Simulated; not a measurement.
# Nd2NO3Al, BLYP: a self-consistent calculation at fixed positions

Program: an electronic-structure code (development build), plane waves with its own PAW datasets. The cell is strained, with displaced atoms. It was generated, and needn't be a real material.

## Input

Lengths are in Å, energies in eV and positions fractional. Keys for the starting density, mixing and convergence are left out.

```yaml
crystal:
  lattice:
    - [0.117267, 3.726669, -0.003443]
    - [3.891781, 0.117267, 0.035722]
    - [1.944112, 1.927791, -6.390861]
  atoms:
    - { symbol: Nd, position: [0.682837, 0.705682, 0.699757] }
    - { symbol: "N", position: [0.164473, 0.181533, 0.659668] }
    - { symbol: O, position: [0.494165, 0.998682, 0.96362] }
    - { symbol: O, position: [0.980951, 0.550655, 0.00286] }
    - { symbol: Al, position: [0.96355, 0.951568, 0.024446] }
    - { symbol: O, position: [0.839773, 0.891327, 0.300525] }
    - { symbol: Nd, position: [0.346664, 0.366156, 0.238456] }
kpoints:
  mp_grid: { grid: [5, 5, 3], shift: [0.5, 0.5, 0.0] }
magnetization:
  spin_polarized: false
scf:
  occupations: { method: fermi_dirac }
  lower_state_search: "off"
hamiltonian:
  pseudopotentials: { kind: paw }
  xc: blyp
basis:
  ecutwfc: 420
```

## Result

- Free energy: -17342.5006 eV per cell, -2477.5001 eV per atom (its zero depends on the PAW datasets)
- Energy extrapolated to zero smearing: -17342.0008 eV per cell
- Valence electrons: 54
- k-points at the start of the run: 38
- Spin: not polarised

Electrons near each atom are the smooth valence density's integral over a sphere (radii in Å: Nd 1.40, N 1.02, O 0.95, Al 1.40). The spheres may overlap, only waves up to 11 Å⁻¹ are summed, and the values aren't ionic charges.

| Atom | Electrons |
|---|---|
| Nd 1 | 11.50 |
| N 2 | 4.68 |
| O 3 | 5.82 |
| O 4 | 5.91 |
| Al 5 | 4.55 |
| O 6 | 5.74 |
| Nd 7 | 11.60 |

Long-wave Fourier components of the smooth valence density, as its integral over the cell times exp(-iG·r), in electrons:

| h k l | d, Å | Re | Im |
|---|---|---|---|
| 0 0 1 | 6.406 | 6.17 | -1.02 |
| 0 1 0 | 3.738 | -1.04 | 3.18 |
| 0 1 1 | 3.699 | -8.27 | 2.22 |
| 1 0 1 | 3.576 | -6.79 | -2.29 |
| 1 0 0 | 3.571 | -2.29 | 2.08 |
| 0 0 2 | 3.203 | -8.58 | -4.20 |
| 0 1 -1 | 2.901 | 3.95 | -1.26 |
| 0 1 2 | 2.848 | 0.65 | 4.73 |
| 1 0 2 | 2.809 | 1.41 | -1.27 |
| 1 0 -1 | 2.802 | 3.51 | -0.42 |
| 1 1 1 | 2.774 | 10.2 | -2.34 |
| 1 -1 0 | 2.609 | 10.1 | 1.13 |
| 1 1 0 | 2.556 | -15.3 | 4.11 |
| 1 1 2 | 2.535 | -7.67 | -1.73 |

This state isn't known to be the ground state.
